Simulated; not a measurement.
# CrN, a composed functional: a self-consistent calculation at fixed positions

Program: an electronic-structure code (development build), plane waves with its own PAW datasets. The cell is strained, with displaced atoms. It was generated, and needn't be a real material.

## Input

Lengths are in Å, energies in eV and positions fractional. Keys for the starting density, mixing and convergence are left out.

```yaml
crystal:
  lattice:
    - [0.061816, 2.136631, 2.030231]
    - [2.137821, 0.058153, 2.033894]
    - [2.14544, 2.147914, 0.050533]
  atoms:
    - { symbol: Cr, position: [0.95928, 0.992791, 0.023552], spin: 3.0 }
    - { symbol: "N", position: [0.457789, 0.504343, 0.500532], spin: 0.0 }
kpoints:
  mp_grid: { grid: [5, 5, 5], shift: [0, 0, 0] }
magnetization:
  spin_polarized: true
scf:
  occupations: { method: cold, width: 0.0106 }
hamiltonian:
  pseudopotentials: { kind: paw }
  xc: { exchange: pbesol, correlation: pbesol, exx: { coeff: 0.358 } }
basis:
  ecutwfc: 420
```

## Result

The hybrid ran on the mesh above. Its free energy and density were then corrected to a 7×7×7 mesh, by adding the change that a PBEsol run showed between the two meshes.

- Free energy: -3742.2038 eV per cell, -1871.1019 eV per atom (its zero depends on the PAW datasets)
- Valence electrons: 19
- k-points at the start of the run: 63
- Spin: collinear
- Total spin moment of the cell: about 3.0 μB

Electrons near each atom are the smooth valence density's integral over a sphere (radii in Å: Cr 1.40, N 1.02). The spheres may overlap, only waves up to 11 Å⁻¹ are summed, and the values aren't ionic charges. The spin moments are the program's own, from other spheres that don't overlap.

| Atom | Electrons | Spin moment, μB |
|---|---|---|
| Cr 1 | 13.99 | 2.47 |
| N 2 | 5.12 | 0.03 |

Long-wave Fourier components of the smooth valence density, as its integral over the cell times exp(-iG·r), in electrons:

| h k l | d, Å | Re | Im |
|---|---|---|---|
| 1 1 1 | 2.461 | 5.16 | 0.55 |
| 0 0 1 | 2.381 | 4.99 | -1.17 |
| 0 1 0 | 2.373 | 5.06 | 0.44 |
| 1 0 0 | 2.367 | 4.90 | 1.25 |
| 1 0 1 | 2.112 | 9.19 | 1.35 |
| 0 1 1 | 2.109 | 9.26 | -0.79 |
| 1 1 0 | 2.006 | 8.34 | 2.45 |
| 1 1 2 | 1.517 | 5.62 | 0.27 |
| 1 2 1 | 1.473 | 5.19 | 1.05 |
| 2 1 1 | 1.471 | 4.81 | 2.18 |
| 1 -1 0 | 1.469 | 5.16 | 1.18 |
| 0 1 -1 | 1.439 | 4.97 | 0.77 |
| 1 0 -1 | 1.435 | 4.66 | 1.86 |
| 2 1 2 | 1.290 | 2.73 | 0.60 |

This state isn't known to be the ground state.
